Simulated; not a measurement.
# Pt4Eu4Ge4, r2SCAN: a self-consistent calculation at fixed positions

Program: an electronic-structure code (development build), plane waves with its own PAW datasets. The cell matches entry 7222706 of the Crystallography Open Database, at 0.972 times its volume per atom.

## Input

Lengths are in Å, energies in eV and positions fractional. Keys for the starting density, mixing and convergence are left out.

```yaml
crystal:
  lattice:
    - [6.48499248, 0.0, 0.0]
    - [0.0, 6.48499248, 0.0]
    - [0.0, 0.0, 6.48499248]
  atoms:
    - { symbol: Pt, position: [0.41819, 0.41819, 0.41819] }
    - { symbol: Pt, position: [0.08181, 0.58181, 0.91819] }
    - { symbol: Pt, position: [0.91819, 0.08181, 0.58181] }
    - { symbol: Pt, position: [0.58181, 0.91819, 0.08181] }
    - { symbol: Eu, position: [0.13207, 0.13207, 0.13207] }
    - { symbol: Eu, position: [0.36793, 0.86793, 0.63207] }
    - { symbol: Eu, position: [0.63207, 0.36793, 0.86793] }
    - { symbol: Eu, position: [0.86793, 0.63207, 0.36793] }
    - { symbol: Ge, position: [0.83351, 0.83351, 0.83351] }
    - { symbol: Ge, position: [0.66649, 0.16649, 0.33351] }
    - { symbol: Ge, position: [0.33351, 0.66649, 0.16649] }
    - { symbol: Ge, position: [0.16649, 0.33351, 0.66649] }
kpoints:
  mp_grid: { grid: [3, 3, 3], shift: [0.0, 0.0, 0.0] }
magnetization:
  spin_polarized: false
scf:
  occupations: { method: methfessel_paxton, width: 0.124 }
hamiltonian:
  pseudopotentials: { kind: paw }
  xc: r2scan
basis:
  ecutwfc: 500
```

## Result

- Free energy: -102461.7159 eV per cell, -8538.4763 eV per atom (its zero depends on the PAW datasets)
- Energy extrapolated to zero smearing: -102461.7062 eV per cell
- Valence electrons: 196
- k-points at the start of the run: 14 (the crystal's symmetry wasn't imposed)
- Spin: not polarised

Electrons near each atom are the smooth valence density's integral over a sphere (radii in Å: Pt 1.40, Eu 1.40, Ge 1.40). The spheres may overlap, only waves up to 11 Å⁻¹ are summed, and the values aren't ionic charges.

| Atom | Electrons |
|---|---|
| Pt 1 | 17.25 |
| Pt 2 | 17.25 |
| Pt 3 | 17.25 |
| Pt 4 | 17.25 |
| Eu 5 | 14.66 |
| Eu 6 | 14.66 |
| Eu 7 | 14.66 |
| Eu 8 | 14.66 |
| Ge 9 | 13.42 |
| Ge 10 | 13.42 |
| Ge 11 | 13.42 |
| Ge 12 | 13.42 |

Long-wave Fourier components of the smooth valence density, as its integral over the cell times exp(-iG·r), in electrons:

| h k l | d, Å | Re | Im |
|---|---|---|---|
| 0 1 1 | 4.586 | 0.00 | 19.5 |
| 0 1 -1 | 4.586 | 0.00 | 19.5 |
| 1 0 1 | 4.586 | 0.00 | 19.5 |
| 1 0 -1 | 4.586 | 0.00 | -19.5 |
| 1 1 0 | 4.586 | 0.01 | 19.5 |
| 1 -1 0 | 4.586 | -0.01 | 19.5 |
| 1 1 1 | 3.744 | -14.9 | -3.75 |
| 1 1 -1 | 3.744 | -14.8 | 3.75 |
| 1 -1 1 | 3.744 | -14.9 | 3.75 |
| 1 -1 -1 | 3.744 | -14.8 | -3.75 |
| 0 0 2 | 3.243 | 0.34 | 0.00 |
| 0 2 0 | 3.243 | 0.34 | 0.02 |
| 2 0 0 | 3.243 | 0.34 | 0.00 |
| 0 1 2 | 2.900 | -0.01 | -40.0 |

This state isn't known to be the ground state.
